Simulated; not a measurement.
# Pd3B, r2SCAN: a self-consistent calculation at fixed positions

Program: an electronic-structure code (development build), plane waves with its own PAW datasets. The cell is a known structure type with other elements put in, at an estimated volume. It was generated, and needn't be a real material.

## Input

Lengths are in Å, energies in eV and positions fractional. Keys for the starting density, mixing and convergence are left out.

```yaml
crystal:
  lattice:
    - [3.675599, 0.0, 0.0]
    - [0.0, 3.675599, 0.0]
    - [0.0, 0.0, 3.675599]
  atoms:
    - { symbol: Pd, position: [0.0, 0.5, 0.5] }
    - { symbol: Pd, position: [0.5, 0.0, 0.5] }
    - { symbol: Pd, position: [0.5, 0.5, 0.0] }
    - { symbol: B, position: [0.0, 0.0, 0.0] }
kpoints:
  mp_grid: { grid: [5, 5, 5], shift: [0.0, 0.0, 0.0] }
magnetization:
  spin_polarized: false
scf:
  occupations: { method: gaussian, width: 0.106 }
  lower_state_search: "off"
hamiltonian:
  pseudopotentials: { kind: paw }
  xc: r2scan
basis:
  ecutwfc: 500
```

## Result

- Free energy: -21111.9503 eV per cell, -5277.9876 eV per atom (its zero depends on the PAW datasets)
- Energy extrapolated to zero smearing: -21111.9363 eV per cell
- Valence electrons: 57
- k-points at the start of the run: 10
- Spin: not polarised

Electrons near each atom are the smooth valence density's integral over a sphere (radii in Å: Pd 1.40, B 1.15). The spheres may overlap, only waves up to 11 Å⁻¹ are summed, and the values aren't ionic charges.

| Atom | Electrons |
|---|---|
| Pd 1 | 17.64 |
| Pd 2 | 17.64 |
| Pd 3 | 17.64 |
| B 4 | 2.30 |

Long-wave Fourier components of the smooth valence density, as its integral over the cell times exp(-iG·r), in electrons:

| h k l | d, Å | Re | Im |
|---|---|---|---|
| 0 0 1 | 3.676 | -11.7 | 0.00 |
| 0 1 0 | 3.676 | -11.7 | 0.00 |
| 1 0 0 | 3.676 | -11.7 | 0.00 |
| 0 1 1 | 2.599 | -9.34 | 0.00 |
| 0 1 -1 | 2.599 | -9.34 | 0.00 |
| 1 0 1 | 2.599 | -9.34 | 0.00 |
| 1 0 -1 | 2.599 | -9.34 | 0.00 |
| 1 1 0 | 2.599 | -9.34 | 0.00 |
| 1 -1 0 | 2.599 | -9.34 | 0.00 |
| 1 1 1 | 2.122 | 24.6 | 0.00 |
| 1 1 -1 | 2.122 | 24.6 | 0.00 |
| 1 -1 1 | 2.122 | 24.6 | 0.00 |
| 1 -1 -1 | 2.122 | 24.6 | 0.00 |
| 0 0 2 | 1.838 | 19.6 | 0.00 |

This state isn't known to be the ground state.
